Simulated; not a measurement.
# Bi4Hf2, a composed functional: a self-consistent calculation at fixed positions

Program: an electronic-structure code (development build), plane waves with its own PAW datasets. The cell is a known structure type with other elements put in, then strained and with its atoms displaced. It was generated, and needn't be a real material.

## Input

Lengths are in Å, energies in eV and positions fractional. Keys for the starting density, mixing and convergence are left out.

```yaml
crystal:
  lattice:
    - [-0.023244, 4.423721, 4.473188]
    - [4.281326, 0.039205, 4.41074]
    - [4.301437, 4.381383, 0.019094]
  atoms:
    - { symbol: Bi, position: [0.621654, 0.648486, 0.591411] }
    - { symbol: Bi, position: [0.133281, 0.559712, 0.64726] }
    - { symbol: Bi, position: [0.653187, 0.663406, 0.120506] }
    - { symbol: Bi, position: [0.588472, 0.106338, 0.6502] }
    - { symbol: Hf, position: [0.016509, 0.037492, 0.021767] }
    - { symbol: Hf, position: [0.255472, 0.31376, 0.213399] }
kpoints:
  mp_grid: { grid: [2, 2, 2], shift: [0, 0, 0] }
magnetization:
  spin_polarized: false
scf:
  occupations: { method: cold, width: 0.0303 }
hamiltonian:
  pseudopotentials: { kind: paw }
  xc: { preset: r2scan0, exx: 0.224 }
basis:
  ecutwfc: 500
```

## Result

The hybrid ran on the mesh above. Its free energy and density were then corrected to a 4×4×4 mesh, by adding the change that an r2SCAN run showed between the two meshes.

- Free energy: -81087.9736 eV per cell, -13514.6623 eV per atom (its zero depends on the PAW datasets)
- Valence electrons: 112
- k-points at the start of the run: 8
- Spin: not polarised

Electrons near each atom are the smooth valence density's integral over a sphere (radii in Å: Bi 1.40, Hf 1.40). The spheres may overlap, only waves up to 11 Å⁻¹ are summed, and the values aren't ionic charges.

| Atom | Electrons |
|---|---|
| Bi 1 | 12.97 |
| Bi 2 | 13.00 |
| Bi 3 | 12.98 |
| Bi 4 | 13.01 |
| Hf 5 | 23.57 |
| Hf 6 | 23.55 |

Long-wave Fourier components of the smooth valence density, as its integral over the cell times exp(-iG·r), in electrons:

| h k l | d, Å | Re | Im |
|---|---|---|---|
| 1 0 0 | 5.097 | 3.99 | -9.20 |
| 1 1 1 | 5.061 | 7.96 | -3.63 |
| 0 0 1 | 5.033 | 11.7 | -7.39 |
| 0 1 0 | 5.002 | -1.85 | -9.01 |
| 1 1 0 | 4.432 | -12.5 | 1.57 |
| 1 0 1 | 4.382 | 6.70 | -9.12 |
| 0 1 1 | 4.303 | 5.08 | -3.91 |
| 2 1 1 | 3.145 | 30.1 | -17.3 |
| 1 0 -1 | 3.103 | 34.1 | -1.55 |
| 0 1 -1 | 3.088 | 30.5 | -10.8 |
| 1 2 1 | 3.072 | 24.6 | -23.3 |
| 1 -1 0 | 3.071 | 34.3 | 13.2 |
| 1 1 2 | 3.069 | 32.6 | -8.21 |
| 2 1 0 | 2.684 | 35.4 | 12.4 |

This state isn't known to be the ground state.
